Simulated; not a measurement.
# Lu2As2O8, a composed functional: a self-consistent calculation at fixed positions

Program: an electronic-structure code (development build), plane waves with its own PAW datasets. The cell matches entry 9011135 of the Crystallography Open Database, at 0.989 times its volume per atom.

## Input

Lengths are in Å, energies in eV and positions fractional. Keys for the starting density, mixing and convergence are left out.

```yaml
crystal:
  lattice:
    - [-3.461388, 3.461388, 3.101751]
    - [3.461388, -3.461388, 3.101751]
    - [3.461388, 3.461388, -3.101751]
  atoms:
    - { symbol: Lu, position: [0.875, 0.125, 0.75] }
    - { symbol: Lu, position: [0.125, 0.875, 0.25] }
    - { symbol: As, position: [0.625, 0.375, 0.25] }
    - { symbol: As, position: [0.375, 0.625, 0.75] }
    - { symbol: O, position: [0.6322, 0.1989, 0.4333] }
    - { symbol: O, position: [0.1989, 0.2656, 0.5667] }
    - { symbol: O, position: [0.2656, 0.1989, 0.0667] }
    - { symbol: O, position: [0.1989, 0.6322, 0.9333] }
    - { symbol: O, position: [0.3678, 0.8011, 0.5667] }
    - { symbol: O, position: [0.8011, 0.3678, 0.0667] }
    - { symbol: O, position: [0.7344, 0.8011, 0.9333] }
    - { symbol: O, position: [0.8011, 0.7344, 0.4333] }
kpoints:
  mp_grid: { grid: [4, 4, 4], shift: [0.0, 0.0, 0.0] }
magnetization:
  spin_polarized: false
scf:
  occupations: { method: fermi_dirac }
  lower_state_search: "off"
hamiltonian:
  pseudopotentials: { kind: paw }
  xc:
    exchange: { pbe: { weight: 1.0, kappa: 0.766, mu: 0.1697 } }
    correlation: lda
basis:
  ecutwfc: 420
```

## Result

- Free energy: -43804.5777 eV per cell, -3650.3815 eV per atom (its zero depends on the PAW datasets)
- Energy extrapolated to zero smearing: -43804.5777 eV per cell
- Valence electrons: 128
- k-points at the start of the run: 13
- Spin: not polarised

Electrons near each atom are the smooth valence density's integral over a sphere (radii in Å: Lu 1.40, As 1.40, O 0.95). The spheres may overlap, only waves up to 11 Å⁻¹ are summed, and the values aren't ionic charges.

| Atom | Electrons |
|---|---|
| Lu 1 | 22.97 |
| Lu 2 | 22.97 |
| As 3 | 17.04 |
| As 4 | 17.04 |
| O 5 | 5.87 |
| O 6 | 5.87 |
| O 7 | 5.87 |
| O 8 | 5.87 |
| O 9 | 5.87 |
| O 10 | 5.87 |
| O 11 | 5.87 |
| O 12 | 5.87 |

Long-wave Fourier components of the smooth valence density, as its integral over the cell times exp(-iG·r), in electrons:

| h k l | d, Å | Re | Im |
|---|---|---|---|
| 0 1 0 | 4.620 | 10.7 | 0.00 |
| 0 1 -1 | 4.620 | -10.7 | 0.00 |
| 1 0 0 | 4.620 | 10.7 | 0.00 |
| 1 0 -1 | 4.620 | 10.7 | 0.00 |
| 1 -1 1 | 3.461 | -64.6 | 0.00 |
| 1 -1 -1 | 3.461 | 64.6 | 0.00 |
| 0 1 1 | 2.770 | -0.20 | 0.00 |
| 0 1 -2 | 2.770 | 0.20 | 0.00 |
| 1 0 1 | 2.770 | 0.20 | 0.00 |
| 1 0 -2 | 2.770 | 0.20 | 0.00 |
| 1 -2 0 | 2.770 | 0.20 | 0.00 |
| 1 -2 1 | 2.770 | 0.20 | 0.00 |
| 2 -1 0 | 2.770 | 0.20 | 0.00 |
| 2 -1 -1 | 2.770 | -0.20 | 0.00 |

This state isn't known to be the ground state.
